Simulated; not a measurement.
# RhEr, a composed functional: a self-consistent calculation at fixed positions

Program: an electronic-structure code (development build), plane waves with its own PAW datasets. The cell matches entry 2310285 of the Crystallography Open Database, at 1.010 times its volume per atom.

## Input

Lengths are in Å, energies in eV and positions fractional. Keys for the starting density, mixing and convergence are left out.

```yaml
crystal:
  lattice:
    - [3.38371354, 0.0, 0.0]
    - [0.0, 3.38371354, 0.0]
    - [0.0, 0.0, 3.38371354]
  atoms:
    - { symbol: Rh, position: [0.5, 0.5, 0.5], spin: 1.0 }
    - { symbol: Er, position: [0.0, 0.0, 0.0], spin: 3.0 }
kpoints:
  mp_grid: { grid: [3, 3, 3], shift: [0, 0, 0] }
magnetization:
  spin_polarized: true
scf:
  occupations: { method: gaussian, width: 0.0217 }
hamiltonian:
  pseudopotentials: { kind: paw }
  xc:
    exchange: pbe
    correlation: pbe
    exx: { coeff: 0.305, omega: 0.128 }
basis:
  ecutwfc: 420
```

## Result

The hybrid ran on the mesh above. Its free energy and density were then corrected to a 5×5×5 mesh, by adding the change that a PBE run showed between the two meshes.

- Free energy: -18495.0913 eV per cell, -9247.5456 eV per atom (its zero depends on the PAW datasets)
- Valence electrons: 39
- Spin: collinear
- Total spin moment of the cell: about 2.8 μB

Electrons near each atom are the smooth valence density's integral over a sphere (radii in Å: Rh 1.40, Er 1.40). The spheres may overlap, only waves up to 11 Å⁻¹ are summed, and the values aren't ionic charges. The spin moments are the program's own, from other spheres that don't overlap.

| Atom | Electrons | Spin moment, μB |
|---|---|---|
| Rh 1 | 16.33 | -0.06 |
| Er 2 | 19.92 | 3.02 |

Long-wave Fourier components of the smooth valence density, as its integral over the cell times exp(-iG·r), in electrons:

| h k l | d, Å | Re | Im |
|---|---|---|---|
| 0 0 1 | 3.384 | 3.62 | 0.00 |
| 0 1 0 | 3.384 | 3.62 | 0.00 |
| 1 0 0 | 3.384 | 3.62 | 0.00 |
| 0 1 1 | 2.393 | 20.6 | 0.00 |
| 0 1 -1 | 2.393 | 20.6 | 0.00 |
| 1 0 1 | 2.393 | 20.6 | 0.00 |
| 1 0 -1 | 2.393 | 20.6 | 0.00 |
| 1 1 0 | 2.393 | 20.6 | 0.00 |
| 1 -1 0 | 2.393 | 20.6 | 0.00 |
| 1 1 1 | 1.954 | 3.52 | 0.00 |
| 1 1 -1 | 1.954 | 3.52 | 0.00 |
| 1 -1 1 | 1.954 | 3.52 | 0.00 |
| 1 -1 -1 | 1.954 | 3.52 | 0.00 |
| 0 0 2 | 1.692 | 13.0 | 0.00 |

This state isn't known to be the ground state. An open f shell has many self-consistent states, and a run often ends in a higher one.
